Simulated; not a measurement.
# Se4Na8, r2SCAN: a self-consistent calculation at fixed positions

Program: an electronic-structure code (development build), plane waves with its own PAW datasets. The cell is strained, with displaced atoms. It was generated, and needn't be a real material.

## Input

Lengths are in Å, energies in eV and positions fractional. Keys for the starting density, mixing and convergence are left out.

```yaml
crystal:
  lattice:
    - [-3.391434, -0.093897, 3.293486]
    - [3.559406, -7.081781, 3.649253]
    - [3.606799, 6.941379, 3.321057]
  atoms:
    - { symbol: Se, position: [0.995329, 0.011875, 0.004477] }
    - { symbol: Se, position: [0.993467, 0.501182, 0.505727] }
    - { symbol: Se, position: [0.480837, 0.992959, 0.49478] }
    - { symbol: Se, position: [0.502467, 0.495367, 0.996837] }
    - { symbol: Na, position: [0.994601, 0.114634, 0.376009] }
    - { symbol: Na, position: [0.010165, 0.617136, 0.875643] }
    - { symbol: Na, position: [0.505983, 0.13249, 0.869707] }
    - { symbol: Na, position: [0.488262, 0.631514, 0.364843] }
    - { symbol: Na, position: [0.006541, 0.374274, 0.125914] }
    - { symbol: Na, position: [0.0179, 0.872057, 0.630509] }
    - { symbol: Na, position: [0.506424, 0.383941, 0.624973] }
    - { symbol: Na, position: [0.496426, 0.877151, 0.130193] }
kpoints:
  mp_grid: { grid: [4, 3, 3], shift: [0.5, 0.0, 0.5] }
magnetization:
  spin_polarized: false
scf:
  occupations: { method: fermi_dirac }
  lower_state_search: "off"
hamiltonian:
  pseudopotentials: { kind: paw }
  xc: r2scan
basis:
  ecutwfc: 500
```

## Result

- Free energy: -33836.3314 eV per cell, -2819.6943 eV per atom (its zero depends on the PAW datasets)
- Energy extrapolated to zero smearing: -33836.3314 eV per cell
- Valence electrons: 136
- k-points at the start of the run: 18
- Spin: not polarised

Electrons near each atom are the smooth valence density's integral over a sphere (radii in Å: Se 1.40, Na 1.40). The spheres may overlap, only waves up to 11 Å⁻¹ are summed, and the values aren't ionic charges.

| Atom | Electrons |
|---|---|
| Se 1 | 15.05 |
| Se 2 | 15.05 |
| Se 3 | 15.07 |
| Se 4 | 15.07 |
| Na 5 | 8.25 |
| Na 6 | 8.24 |
| Na 7 | 8.25 |
| Na 8 | 8.24 |
| Na 9 | 8.24 |
| Na 10 | 8.24 |
| Na 11 | 8.24 |
| Na 12 | 8.23 |

Long-wave Fourier components of the smooth valence density, as the integral over the cell of the density times exp(-iG·r), in electrons:

| h k l | d, Å | Re | Im |
|---|---|---|---|
| 0 1 0 | 8.248 | -0.32 | -0.40 |
| 0 0 1 | 8.024 | 0.16 | -0.26 |
| 0 1 -1 | 7.005 | -1.70 | -0.55 |
| 0 1 1 | 4.995 | -0.04 | -5.24 |
| 1 0 0 | 4.723 | 0.04 | -2.02 |
| 0 2 -1 | 4.279 | -0.56 | -2.36 |
| 0 1 -2 | 4.184 | -0.54 | -2.63 |
| 1 0 -1 | 4.155 | 0.17 | 0.98 |
| 0 2 0 | 4.124 | 53.3 | -0.12 |
| 1 -1 0 | 4.100 | -1.58 | -0.39 |
| 1 1 0 | 4.097 | 2.16 | -2.68 |
| 0 0 2 | 4.012 | 49.3 | -0.34 |
| 1 0 1 | 3.991 | -0.05 | 2.37 |
| 1 1 -1 | 3.990 | 50.8 | 2.27 |

This state isn't known to be the ground state.
